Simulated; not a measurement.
# TmPd2Si2, a composed functional: a self-consistent calculation at fixed positions

Program: an electronic-structure code (development build), plane waves with its own PAW datasets. The cell matches entry 1538946 of the Crystallography Open Database, at 0.976 times its volume per atom.

## Input

Lengths are in Å, energies in eV and positions fractional. Keys for the starting density, mixing and convergence are left out.

```yaml
crystal:
  lattice:
    - [-2.03237611, 2.03237611, 4.90091281]
    - [2.03237611, -2.03237611, 4.90091281]
    - [2.03237611, 2.03237611, -4.90091281]
  atoms:
    - { symbol: Tm, position: [0.0, 0.0, 0.0] }
    - { symbol: Pd, position: [0.75, 0.25, 0.5] }
    - { symbol: Pd, position: [0.25, 0.75, 0.5] }
    - { symbol: Si, position: [0.375, 0.375, 0.0] }
    - { symbol: Si, position: [0.625, 0.625, 0.0] }
kpoints:
  mp_grid: { grid: [5, 5, 6], shift: [0.0, 0.0, 0.0] }
magnetization:
  spin_polarized: false
scf:
  occupations: { method: cold, width: 0.2306 }
  lower_state_search: "off"
hamiltonian:
  pseudopotentials: { kind: paw }
  xc: { exchange: pbe, correlation: pbe }
basis:
  ecutwfc: 420
```

## Result

- Free energy: -28132.3296 eV per cell, -5626.4659 eV per atom (its zero depends on the PAW datasets)
- Energy extrapolated to zero smearing: -28132.3703 eV per cell
- Valence electrons: 67
- k-points at the start of the run: 48
- Spin: not polarised

Electrons near each atom are the smooth valence density's integral over a sphere (radii in Å: Tm 1.40, Pd 1.40, Si 1.40). The spheres may overlap, only waves up to 11 Å⁻¹ are summed, and the values aren't ionic charges.

| Atom | Electrons |
|---|---|
| Tm 1 | 20.85 |
| Pd 2 | 17.74 |
| Pd 3 | 17.74 |
| Si 4 | 3.93 |
| Si 5 | 3.93 |

Long-wave Fourier components of the smooth valence density, as its integral over the cell times exp(-iG·r), in electrons:

| h k l | d, Å | Re | Im |
|---|---|---|---|
| 1 1 -1 | 4.901 | -10.7 | 0.00 |
| 0 1 0 | 3.755 | 15.1 | 0.00 |
| 0 1 -1 | 3.755 | 15.1 | 0.00 |
| 1 0 0 | 3.755 | 15.1 | 0.00 |
| 1 0 -1 | 3.755 | 15.1 | 0.00 |
| 1 -1 0 | 2.874 | -5.26 | 0.00 |
| 0 0 1 | 2.874 | -5.25 | 0.00 |
| 1 2 -2 | 2.547 | 15.0 | 0.00 |
| 1 2 -1 | 2.547 | 15.0 | 0.00 |
| 2 1 -2 | 2.547 | 15.0 | 0.00 |
| 2 1 -1 | 2.547 | 15.0 | 0.00 |
| 0 2 -1 | 2.479 | 33.4 | 0.00 |
| 1 1 0 | 2.479 | 33.4 | 0.00 |
| 1 1 -2 | 2.479 | 33.4 | 0.00 |

This state isn't known to be the ground state.
